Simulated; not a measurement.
# RuTi, PBE: a self-consistent calculation at fixed positions

Program: an electronic-structure code (development build), plane waves with its own PAW datasets. The cell is a known structure type with other elements put in, at an estimated volume. It was generated, and needn't be a real material.

## Input

Lengths are in Å, energies in eV and positions fractional. Keys for the starting density, mixing and convergence are left out.

```yaml
crystal:
  lattice:
    - [3.131195, 0.0, 0.0]
    - [0.0, 3.131195, 0.0]
    - [0.0, 0.0, 3.131195]
  atoms:
    - { symbol: Ru, position: [0.0, 0.0, 0.0] }
    - { symbol: Ti, position: [0.5, 0.5, 0.5] }
kpoints:
  mp_grid: { grid: [6, 6, 6], shift: [0.5, 0.5, 0.5] }
magnetization:
  spin_polarized: false
scf:
  occupations: { method: fermi_dirac }
  lower_state_search: "off"
hamiltonian:
  pseudopotentials: { kind: paw }
  xc: pbe
basis:
  ecutwfc: 420
```

## Result

- Free energy: -8379.8187 eV per cell, -4189.9093 eV per atom (its zero depends on the PAW datasets)
- Energy extrapolated to zero smearing: -8379.8028 eV per cell
- Valence electrons: 28
- k-points at the start of the run: 10
- Spin: not polarised

Electrons near each atom are the smooth valence density's integral over a sphere (radii in Å: Ru 1.40, Ti 1.40). The spheres may overlap, only waves up to 11 Å⁻¹ are summed, and the values aren't ionic charges.

| Atom | Electrons |
|---|---|
| Ru 1 | 15.19 |
| Ti 2 | 11.04 |

Long-wave Fourier components of the smooth valence density, as its integral over the cell times exp(-iG·r), in electrons:

| h k l | d, Å | Re | Im |
|---|---|---|---|
| 0 0 1 | 3.131 | 2.52 | 0.00 |
| 0 1 0 | 3.131 | 2.52 | 0.00 |
| 1 0 0 | 3.131 | 2.52 | 0.00 |
| 0 1 1 | 2.214 | 12.1 | 0.00 |
| 0 1 -1 | 2.214 | 12.1 | 0.00 |
| 1 0 1 | 2.214 | 12.1 | 0.00 |
| 1 0 -1 | 2.214 | 12.1 | 0.00 |
| 1 1 0 | 2.214 | 12.1 | 0.00 |
| 1 -1 0 | 2.214 | 12.1 | 0.00 |
| 1 1 1 | 1.808 | 0.59 | 0.00 |
| 1 1 -1 | 1.808 | 0.59 | 0.00 |
| 1 -1 1 | 1.808 | 0.59 | 0.00 |
| 1 -1 -1 | 1.808 | 0.59 | 0.00 |
| 0 0 2 | 1.566 | 6.67 | 0.00 |

This state isn't known to be the ground state.
